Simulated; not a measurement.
# As2Te2I2, a composed functional: a self-consistent calculation at fixed positions

Program: an electronic-structure code (development build), plane waves with its own PAW datasets. The cell is a known structure type with other elements put in, then strained and with its atoms displaced. It was generated, and needn't be a real material.

## Input

Lengths are in Å, energies in eV and positions fractional. Keys for the starting density, mixing and convergence are left out.

```yaml
crystal:
  lattice:
    - [7.250845, 0.051233, 0.075738]
    - [0.471577, 5.711945, 3.831947]
    - [-1.096029, -0.938694, 3.753218]
  atoms:
    - { symbol: As, position: [0.740805, 0.521743, 0.605792] }
    - { symbol: As, position: [0.239081, 0.48345, 0.377884] }
    - { symbol: Te, position: [0.099501, 0.255433, 0.926705] }
    - { symbol: Te, position: [0.895041, 0.758567, 0.067149] }
    - { symbol: I, position: [0.629736, 0.199146, 0.203929] }
    - { symbol: I, position: [0.373568, 0.806027, 0.772064] }
kpoints:
  mp_grid: { grid: [3, 3, 5], shift: [0.5, 0.0, 0.0] }
magnetization:
  spin_polarized: false
scf:
  occupations: { method: fermi_dirac }
  lower_state_search: "off"
hamiltonian:
  pseudopotentials: { kind: paw }
  xc: { exchange: { b88: 0.3, rpbe: 0.7 }, correlation: pbesol }
basis:
  ecutwfc: 420
```

## Result

- Free energy: -38816.4294 eV per cell, -6469.4049 eV per atom (its zero depends on the PAW datasets)
- Energy extrapolated to zero smearing: -38816.4278 eV per cell
- Valence electrons: 96
- k-points at the start of the run: 23
- Spin: not polarised

Electrons near each atom are the smooth valence density's integral over a sphere (radii in Å: As 1.40, Te 1.40, I 1.40). The spheres may overlap, only waves up to 11 Å⁻¹ are summed, and the values aren't ionic charges.

| Atom | Electrons |
|---|---|
| As 1 | 13.68 |
| As 2 | 13.74 |
| Te 3 | 14.02 |
| Te 4 | 14.00 |
| I 5 | 15.07 |
| I 6 | 15.07 |

Long-wave Fourier components of the smooth valence density, as its integral over the cell times exp(-iG·r), in electrons:

| h k l | d, Å | Re | Im |
|---|---|---|---|
| 1 0 0 | 6.885 | 1.72 | 0.61 |
| 0 1 0 | 6.460 | -16.6 | 0.28 |
| 1 1 0 | 5.187 | -5.86 | -0.08 |
| 1 -1 0 | 4.346 | -6.34 | 0.97 |
| 0 1 1 | 3.773 | 4.40 | -0.91 |
| 1 0 -1 | 3.725 | 4.78 | 1.89 |
| 1 -1 -1 | 3.652 | 7.86 | -0.02 |
| 0 0 1 | 3.645 | 7.81 | -0.11 |
| 2 0 0 | 3.442 | -16.4 | -2.46 |
| 2 1 0 | 3.287 | -19.4 | 3.24 |
| 0 2 0 | 3.230 | -16.3 | 1.63 |
| 1 2 0 | 3.144 | 10.2 | 0.34 |
| 1 1 1 | 3.047 | 31.2 | 2.44 |
| 2 0 -1 | 3.000 | 31.8 | -0.81 |

This state isn't known to be the ground state.
